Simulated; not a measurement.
# Ce2Cr2In6, PBE: a self-consistent calculation at fixed positions

Program: an electronic-structure code (development build), plane waves with its own PAW datasets. The cell is a known structure type with other elements put in, then strained and with its atoms displaced. It was generated, and needn't be a real material.

## Input

Lengths are in Å, energies in eV and positions fractional. Keys for the starting density, mixing and convergence are left out.

```yaml
crystal:
  lattice:
    - [6.701144, -0.017911, 0.010187]
    - [-3.366084, 5.806321, -0.058862]
    - [0.009478, -0.057768, 6.197498]
  atoms:
    - { symbol: Ce, position: [0.324171, 0.673993, 0.760848] }
    - { symbol: Ce, position: [0.682151, 0.334595, 0.242527] }
    - { symbol: Cr, position: [0.994361, 0.999405, 0.002673] }
    - { symbol: Cr, position: [0.002614, 0.001727, 0.506908] }
    - { symbol: In, position: [0.193363, 0.37978, 0.24865] }
    - { symbol: In, position: [0.810188, 0.182138, 0.756545] }
    - { symbol: In, position: [0.598206, 0.806727, 0.238707] }
    - { symbol: In, position: [0.81336, 0.62192, 0.763602] }
    - { symbol: In, position: [0.200029, 0.807622, 0.249545] }
    - { symbol: In, position: [0.376778, 0.180601, 0.735781] }
kpoints:
  mp_grid: { grid: [3, 3, 3], shift: [0.0, 0.0, 0.0] }
magnetization:
  spin_polarized: false
scf:
  occupations: { method: fermi_dirac }
  lower_state_search: "off"
hamiltonian:
  pseudopotentials: { kind: paw }
  xc: pbe
basis:
  ecutwfc: 420
```

## Result

- Free energy: -53492.8812 eV per cell, -5349.2881 eV per atom (its zero depends on the PAW datasets)
- Energy extrapolated to zero smearing: -53492.5553 eV per cell
- Valence electrons: 130
- k-points at the start of the run: 14
- Spin: not polarised

Electrons near each atom are the smooth valence density's integral over a sphere (radii in Å: Ce 1.40, Cr 1.40, In 1.40). The spheres may overlap, only waves up to 11 Å⁻¹ are summed, and the values aren't ionic charges.

| Atom | Electrons |
|---|---|
| Ce 1 | 9.29 |
| Ce 2 | 9.28 |
| Cr 3 | 13.22 |
| Cr 4 | 13.18 |
| In 5 | 11.62 |
| In 6 | 11.62 |
| In 7 | 11.63 |
| In 8 | 11.60 |
| In 9 | 11.63 |
| In 10 | 11.60 |

Long-wave Fourier components of the smooth valence density, as its integral over the cell times exp(-iG·r), in electrons:

| h k l | d, Å | Re | Im |
|---|---|---|---|
| 0 0 1 | 6.197 | 2.43 | 0.25 |
| 1 -1 0 | 5.815 | 12.9 | 1.42 |
| 0 1 0 | 5.797 | 17.2 | 0.85 |
| 1 0 0 | 5.788 | 15.9 | -1.34 |
| 0 1 -1 | 4.273 | -10.8 | -0.10 |
| 1 -1 1 | 4.266 | 11.2 | 3.08 |
| 1 0 -1 | 4.244 | 11.1 | 0.51 |
| 1 0 1 | 4.216 | -10.7 | 4.45 |
| 1 -1 -1 | 4.215 | -12.3 | 0.11 |
| 0 1 1 | 4.194 | 8.87 | 3.90 |
| 1 -2 0 | 3.355 | 17.1 | 2.31 |
| 2 -1 0 | 3.350 | 18.7 | -0.51 |
| 1 1 0 | 3.340 | 17.5 | -1.74 |
| 0 0 2 | 3.098 | -36.6 | -1.67 |

This state isn't known to be the ground state.
